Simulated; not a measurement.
# COH, HSE06: a self-consistent calculation at fixed positions

Program: an electronic-structure code (development build), plane waves with its own PAW datasets. The system is an isolated atom, molecule or cluster in a periodic box.

## Input

Lengths are in Å, energies in eV and positions fractional. Keys for the starting density, mixing and convergence are left out.

```yaml
crystal:
  lattice:
    - [9.282768, 0.0, 0.0]
    - [0.0, 8.16078, 0.0]
    - [0.0, 0.0, 9.702925]
  atoms:
    - { symbol: C, position: [0.46368936, 0.493414097, 0.528473681], spin: 1.0 }
    - { symbol: O, position: [0.579653242, 0.505236994, 0.570536166] }
    - { symbol: H, position: [0.420346758, 0.506585903, 0.429463834] }
kpoints:
  mp_grid: { grid: [1, 1, 1], shift: [0, 0, 0] }
magnetization:
  spin_polarized: true
scf:
  occupations: { method: fermi_dirac }
hamiltonian:
  pseudopotentials: { kind: paw }
  xc: hse06
basis:
  ecutwfc: 420
```

## Result

- Free energy: -830.9270 eV per cell, -276.9757 eV per atom (its zero depends on the PAW datasets)
- Valence electrons: 11
- k-points at the start of the run: 1
- Spin: collinear
- Total spin moment of the cell: about 1.0 μB

Electrons near each atom are the smooth valence density's integral over a sphere (radii in Å: C 1.06, O 0.95, H 0.66). The spheres may overlap, only waves up to 11 Å⁻¹ are summed, and the values aren't ionic charges. The spin moments are the program's own, from other spheres that don't overlap.

| Atom | Electrons | Spin moment, μB |
|---|---|---|
| C 1 | 5.02 | 0.11 |
| O 2 | 6.00 | 0.14 |
| H 3 | 0.91 | 0.05 |

Long-wave Fourier components of the smooth valence density, as its integral over the cell times exp(-iG·r), in electrons:

| h k l | d, Å | Re | Im |
|---|---|---|---|
| 0 0 1 | 9.703 | -9.79 | 2.91 |
| 1 0 0 | 9.283 | -9.51 | 1.60 |
| 0 1 0 | 8.161 | -10.4 | 0.06 |
| 1 0 1 | 6.707 | 7.30 | -3.83 |
| 1 0 -1 | 6.707 | 9.66 | 1.14 |
| 0 1 1 | 6.245 | 9.21 | -2.79 |
| 0 1 -1 | 6.245 | 9.25 | 2.70 |
| 1 1 0 | 6.129 | 8.83 | -1.59 |
| 1 -1 0 | 6.129 | 9.09 | -1.50 |
| 1 1 1 | 5.182 | -6.74 | 3.63 |
| 1 1 -1 | 5.182 | -9.03 | -0.95 |
| 1 -1 1 | 5.182 | -7.01 | 3.67 |
| 1 -1 -1 | 5.182 | -9.23 | -1.14 |
| 0 0 2 | 4.851 | 6.76 | -4.73 |

This state isn't known to be the ground state.
